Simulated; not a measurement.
# Cl2B, r2SCAN: a self-consistent calculation at fixed positions

Program: an electronic-structure code (development build), plane waves with its own PAW datasets. The cell is a known structure type with other elements put in, then strained and with its atoms displaced. It was generated, and needn't be a real material.

## Input

Lengths are in Å, energies in eV and positions fractional. Keys for the starting density, mixing and convergence are left out.

```yaml
crystal:
  lattice:
    - [3.306386, 0.000564, 0.0064]
    - [-1.652704, 2.913142, 0.044656]
    - [0.011449, 0.098855, 5.981374]
  atoms:
    - { symbol: Cl, position: [0.325802, 0.651245, 0.259698] }
    - { symbol: Cl, position: [0.665326, 0.347479, 0.748738] }
    - { symbol: B, position: [0.015411, 0.005233, 0.002232] }
kpoints:
  mp_grid: { grid: [6, 6, 3], shift: [0.0, 0.5, 0.5] }
magnetization:
  spin_polarized: false
scf:
  occupations: { method: fermi_dirac }
  lower_state_search: "off"
hamiltonian:
  pseudopotentials: { kind: paw }
  xc: r2scan
basis:
  ecutwfc: 500
```

## Result

- Free energy: -2321.8184 eV per cell, -773.9395 eV per atom (its zero depends on the PAW datasets)
- Energy extrapolated to zero smearing: -2321.7914 eV per cell
- Valence electrons: 17
- k-points at the start of the run: 54
- Spin: not polarised

Electrons near each atom are the smooth valence density's integral over a sphere (radii in Å: Cl 1.28, B 1.15). The spheres may overlap, only waves up to 11 Å⁻¹ are summed, and the values aren't ionic charges.

| Atom | Electrons |
|---|---|
| Cl 1 | 6.09 |
| Cl 2 | 6.09 |
| B 3 | 1.96 |

Long-wave Fourier components of the smooth valence density, as its integral over the cell times exp(-iG·r), in electrons:

| h k l | d, Å | Re | Im |
|---|---|---|---|
| 0 0 1 | 5.979 | 1.85 | -0.03 |
| 0 0 2 | 2.990 | -5.78 | 0.33 |
| 0 1 0 | 2.912 | -2.76 | -0.04 |
| 1 0 0 | 2.876 | -2.12 | -0.17 |
| 1 -1 0 | 2.875 | -1.80 | -0.12 |
| 0 1 1 | 2.653 | 5.54 | -0.14 |
| 1 0 1 | 2.612 | -3.91 | -0.10 |
| 1 -1 -1 | 2.604 | -4.02 | -0.28 |
| 0 1 -1 | 2.585 | -3.51 | -0.14 |
| 1 -1 1 | 2.578 | 5.66 | -0.06 |
| 1 0 -1 | 2.572 | 5.50 | 0.21 |
| 0 1 2 | 2.121 | 2.21 | -0.12 |
| 1 0 2 | 2.093 | 2.09 | -0.08 |
| 1 -1 -2 | 2.086 | 1.91 | 0.11 |

This state isn't known to be the ground state.
